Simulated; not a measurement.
# Bi2Cd2I2As4, a composed functional: a self-consistent calculation at fixed positions

Program: an electronic-structure code (development build), plane waves with its own PAW datasets. The cell is a known structure type with other elements put in, then strained and with its atoms displaced. It was generated, and needn't be a real material.

## Input

Lengths are in Å, energies in eV and positions fractional. Keys for the starting density, mixing and convergence are left out.

```yaml
crystal:
  lattice:
    - [0.030683, 4.139554, 0.067732]
    - [6.659734, -2.01979, 0.095448]
    - [-0.039968, -0.163528, -10.027656]
  atoms:
    - { symbol: Bi, position: [0.221813, 0.547028, 0.326219] }
    - { symbol: Bi, position: [0.704243, 0.417992, 0.698523] }
    - { symbol: Cd, position: [0.000926, 0.040653, 0.497998] }
    - { symbol: Cd, position: [0.990661, 0.97836, 0.997985] }
    - { symbol: I, position: [0.336091, 0.665193, 0.894696] }
    - { symbol: I, position: [0.646502, 0.269693, 0.103758] }
    - { symbol: As, position: [0.984155, 0.878542, 0.267051] }
    - { symbol: As, position: [0.006593, 0.133446, 0.692138] }
    - { symbol: As, position: [0.365648, 0.729661, 0.599326] }
    - { symbol: As, position: [0.652818, 0.249795, 0.443962] }
kpoints:
  mp_grid: { grid: [4, 2, 1], shift: [0, 0, 0] }
magnetization:
  spin_polarized: false
scf:
  occupations: { method: methfessel_paxton, width: 0.0157 }
hamiltonian:
  pseudopotentials: { kind: paw }
  xc: { exchange: pbesol, correlation: pbesol, exx: { coeff: 0.333 } }
basis:
  ecutwfc: 420
```

## Result

The hybrid ran on the mesh above. Its free energy and density were then corrected to a 5×3×2 mesh, by adding the change that a PBEsol run showed between the two meshes.

- Free energy: -75282.5300 eV per cell, -7528.2530 eV per atom (its zero depends on the PAW datasets)
- Valence electrons: 164
- k-points at the start of the run: 6
- Spin: not polarised

Electrons near each atom are the smooth valence density's integral over a sphere (radii in Å: Bi 1.40, Cd 1.40, I 1.40, As 1.40). The spheres may overlap, only waves up to 11 Å⁻¹ are summed, and the values aren't ionic charges.

| Atom | Electrons |
|---|---|
| Bi 1 | 12.69 |
| Bi 2 | 12.82 |
| Cd 3 | 19.43 |
| Cd 4 | 18.51 |
| I 5 | 15.10 |
| I 6 | 15.09 |
| As 7 | 13.84 |
| As 8 | 14.53 |
| As 9 | 13.71 |
| As 10 | 14.05 |

Long-wave Fourier components of the smooth valence density, as its integral over the cell times exp(-iG·r), in electrons:

| h k l | d, Å | Re | Im |
|---|---|---|---|
| 0 0 1 | 10.021 | -17.2 | 3.52 |
| 0 1 0 | 6.674 | 19.8 | -7.49 |
| 0 1 -1 | 5.615 | 0.58 | 15.1 |
| 0 1 1 | 5.497 | -2.45 | 4.40 |
| 0 0 2 | 5.011 | 17.0 | -6.24 |
| 0 1 -2 | 4.052 | 43.4 | 1.60 |
| 1 0 0 | 3.968 | 25.1 | 1.38 |
| 0 1 2 | 3.963 | 9.93 | -15.3 |
| 1 -1 0 | 3.936 | 9.23 | 7.30 |
| 1 0 -1 | 3.738 | -8.17 | 6.31 |
| 1 -1 -1 | 3.694 | 19.5 | -8.10 |
| 1 0 1 | 3.643 | 1.10 | -6.05 |
| 1 -1 1 | 3.634 | -13.8 | -6.25 |
| 0 0 3 | 3.340 | 18.0 | 2.10 |

This state isn't known to be the ground state.
